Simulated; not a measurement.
# SnAs, PBE: a self-consistent calculation at fixed positions

Program: an electronic-structure code (development build), plane waves with its own PAW datasets. The cell is a known structure type with other elements put in, then strained and with its atoms displaced. It was generated, and needn't be a real material.

## Input

Lengths are in Å, energies in eV and positions fractional. Keys for the starting density, mixing and convergence are left out.

```yaml
crystal:
  lattice:
    - [0.039587, 2.800371, 2.737929]
    - [2.979358, -0.149926, 2.927442]
    - [3.017248, 3.027773, -0.187815]
  atoms:
    - { symbol: Sn, position: [0.013569, 0.013674, 0.007859] }
    - { symbol: As, position: [0.250206, 0.252444, 0.246597] }
kpoints:
  mp_grid: { grid: [6, 5, 5], shift: [0.5, 0.5, 0.0] }
magnetization:
  spin_polarized: false
scf:
  occupations: { method: fermi_dirac, width: 0.0638 }
  lower_state_search: "off"
hamiltonian:
  pseudopotentials: { kind: paw }
  xc: pbe
basis:
  ecutwfc: 420
```

## Result

- Free energy: -10879.2666 eV per cell, -5439.6333 eV per atom (its zero depends on the PAW datasets)
- Energy extrapolated to zero smearing: -10879.2580 eV per cell
- Valence electrons: 29
- k-points at the start of the run: 75
- Spin: not polarised

Electrons near each atom are the smooth valence density's integral over a sphere (radii in Å: Sn 1.40, As 1.40). The spheres may overlap, only waves up to 11 Å⁻¹ are summed, and the values aren't ionic charges.

| Atom | Electrons |
|---|---|
| Sn 1 | 12.48 |
| As 2 | 14.34 |

Long-wave Fourier components of the smooth valence density, as its integral over the cell times exp(-iG·r), in electrons:

| h k l | d, Å | Re | Im |
|---|---|---|---|
| 0 0 1 | 3.594 | 9.54 | -11.6 |
| 0 1 0 | 3.535 | 9.03 | -11.9 |
| 1 1 1 | 3.301 | 8.52 | 8.80 |
| 1 0 0 | 3.243 | 8.63 | -11.4 |
| 0 1 1 | 2.978 | -2.01 | -1.12 |
| 1 0 1 | 2.970 | -2.00 | -1.29 |
| 1 1 0 | 2.909 | -2.05 | -1.19 |
| 0 1 -1 | 2.224 | 14.0 | -0.51 |
| 1 1 2 | 2.131 | 13.1 | -1.32 |
| 1 2 1 | 2.084 | 12.7 | -1.74 |
| 1 0 -1 | 2.078 | 12.9 | -0.36 |
| 1 -1 0 | 2.076 | 12.9 | 0.11 |
| 2 1 1 | 1.958 | 11.7 | -1.49 |
| 1 0 2 | 1.868 | 4.38 | 5.76 |

This state isn't known to be the ground state.
